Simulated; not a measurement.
# Os2Ga4, a composed functional: a self-consistent calculation at fixed positions

Program: an electronic-structure code (development build), plane waves with its own PAW datasets. The cell is strained, with displaced atoms. It was generated, and needn't be a real material.

## Input

Lengths are in Å, energies in eV and positions fractional. Keys for the starting density, mixing and convergence are left out.

```yaml
crystal:
  lattice:
    - [-0.02411, 4.800454, -0.015115]
    - [-0.01717, -2.414173, 4.386924]
    - [4.161, 2.379266, -0.035096]
  atoms:
    - { symbol: Os, position: [0.0357, 0.006707, 0.992573] }
    - { symbol: Os, position: [0.248252, 0.515193, 0.494859] }
    - { symbol: Ga, position: [0.667672, 0.994174, 0.645369] }
    - { symbol: Ga, position: [0.312344, 0.978551, 0.361316] }
    - { symbol: Ga, position: [0.583066, 0.492387, 0.854] }
    - { symbol: Ga, position: [0.938946, 0.489472, 0.135934] }
kpoints:
  mp_grid: { grid: [3, 3, 3], shift: [0, 0, 0] }
magnetization:
  spin_polarized: false
scf:
  occupations: { method: fermi_dirac }
hamiltonian:
  pseudopotentials: { kind: paw }
  xc:
    exchange: pbe
    correlation: pbe
    exx: { coeff: 0.225, omega: 0.311 }
basis:
  ecutwfc: 420
```

## Result

The hybrid ran on the mesh above. Its free energy and density were then corrected to a 5×4×4 mesh, by adding the change that a PBE run showed between the two meshes.

- Free energy: -37906.1496 eV per cell, -6317.6916 eV per atom (its zero depends on the PAW datasets)
- Valence electrons: 84
- k-points at the start of the run: 14
- Spin: not polarised

Electrons near each atom are the smooth valence density's integral over a sphere (radii in Å: Os 1.40, Ga 1.40). The spheres may overlap, only waves up to 11 Å⁻¹ are summed, and the values aren't ionic charges.

| Atom | Electrons |
|---|---|
| Os 1 | 14.98 |
| Os 2 | 14.98 |
| Ga 3 | 12.42 |
| Ga 4 | 12.46 |
| Ga 5 | 12.43 |
| Ga 6 | 12.40 |

Long-wave Fourier components of the smooth valence density, as its integral over the cell times exp(-iG·r), in electrons:

| h k l | d, Å | Re | Im |
|---|---|---|---|
| 0 1 0 | 4.379 | -0.02 | 1.27 |
| 0 0 1 | 4.173 | 0.10 | 0.87 |
| 1 0 0 | 3.773 | 2.68 | -5.32 |
| 1 -1 0 | 3.770 | -1.16 | 0.61 |
| 1 -1 1 | 3.763 | 5.70 | -3.52 |
| 1 0 1 | 3.728 | 1.48 | 0.22 |
| 0 1 -1 | 3.041 | -5.16 | -3.64 |
| 0 1 1 | 3.001 | -3.94 | -2.29 |
| 1 -2 1 | 2.400 | -1.06 | -0.10 |
| 2 -1 1 | 2.400 | -0.19 | -0.56 |
| 1 1 0 | 2.394 | 0.95 | -2.98 |
| 1 -2 0 | 2.392 | 1.16 | -0.22 |
| 1 1 1 | 2.373 | -1.20 | -2.73 |
| 1 0 -1 | 2.335 | 23.2 | 21.2 |

This state isn't known to be the ground state.
